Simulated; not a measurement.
# PtMg, a composed functional: a self-consistent calculation at fixed positions

Program: an electronic-structure code (development build), plane waves with its own PAW datasets. The cell is a known structure type with other elements put in, at an estimated volume, with no exact symmetry. It was generated, and needn't be a real material.

## Input

Lengths are in Å, energies in eV and positions fractional. Keys for the starting density, mixing and convergence are left out.

```yaml
crystal:
  lattice:
    - [3.19263932, 0.04792193, -0.01921307]
    - [0.04792193, 3.22614843, -0.11332529]
    - [-0.01921307, -0.11332529, 3.26658507]
  atoms:
    - { symbol: Pt, position: [0.513581, 0.530649, 0.490948] }
    - { symbol: Mg, position: [0.997898, 0.998117, 0.010926] }
kpoints:
  mp_grid: { grid: [6, 6, 6], shift: [0.5, 0.0, 0.0] }
magnetization:
  spin_polarized: false
scf:
  occupations: { method: fermi_dirac, width: 0.016 }
  lower_state_search: "off"
hamiltonian:
  pseudopotentials: { kind: paw }
  xc: { exchange: slater, correlation: pbe }
basis:
  ecutwfc: 420
```

## Result

- Free energy: -14044.1887 eV per cell, -7022.0944 eV per atom (its zero depends on the PAW datasets)
- Energy extrapolated to zero smearing: -14044.1882 eV per cell
- Valence electrons: 28
- k-points at the start of the run: 108
- Spin: not polarised

Electrons near each atom are the smooth valence density's integral over a sphere (radii in Å: Pt 1.40, Mg 1.40). The spheres may overlap, only waves up to 11 Å⁻¹ are summed, and the values aren't ionic charges.

| Atom | Electrons |
|---|---|
| Pt 1 | 16.85 |
| Mg 2 | 9.24 |

Long-wave Fourier components of the smooth valence density, as its integral over the cell times exp(-iG·r), in electrons:

| h k l | d, Å | Re | Im |
|---|---|---|---|
| 0 0 1 | 3.260 | -4.27 | -1.18 |
| 0 1 0 | 3.219 | -3.98 | 2.31 |
| 1 0 0 | 3.191 | -4.09 | 1.08 |
| 0 1 -1 | 2.375 | 14.3 | -1.53 |
| 1 1 0 | 2.300 | 13.8 | -2.01 |
| 1 0 -1 | 2.293 | 14.0 | -0.61 |
| 1 0 1 | 2.269 | 13.9 | -0.56 |
| 1 -1 0 | 2.234 | 13.6 | 0.82 |
| 0 1 1 | 2.215 | 13.5 | -1.35 |
| 1 1 -1 | 1.932 | -0.04 | 2.49 |
| 1 -1 1 | 1.879 | -0.08 | -1.29 |
| 1 1 1 | 1.831 | 0.17 | 0.94 |
| 1 -1 -1 | 1.809 | 0.12 | 0.11 |
| 0 0 2 | 1.630 | 9.00 | -0.20 |

This state isn't known to be the ground state.
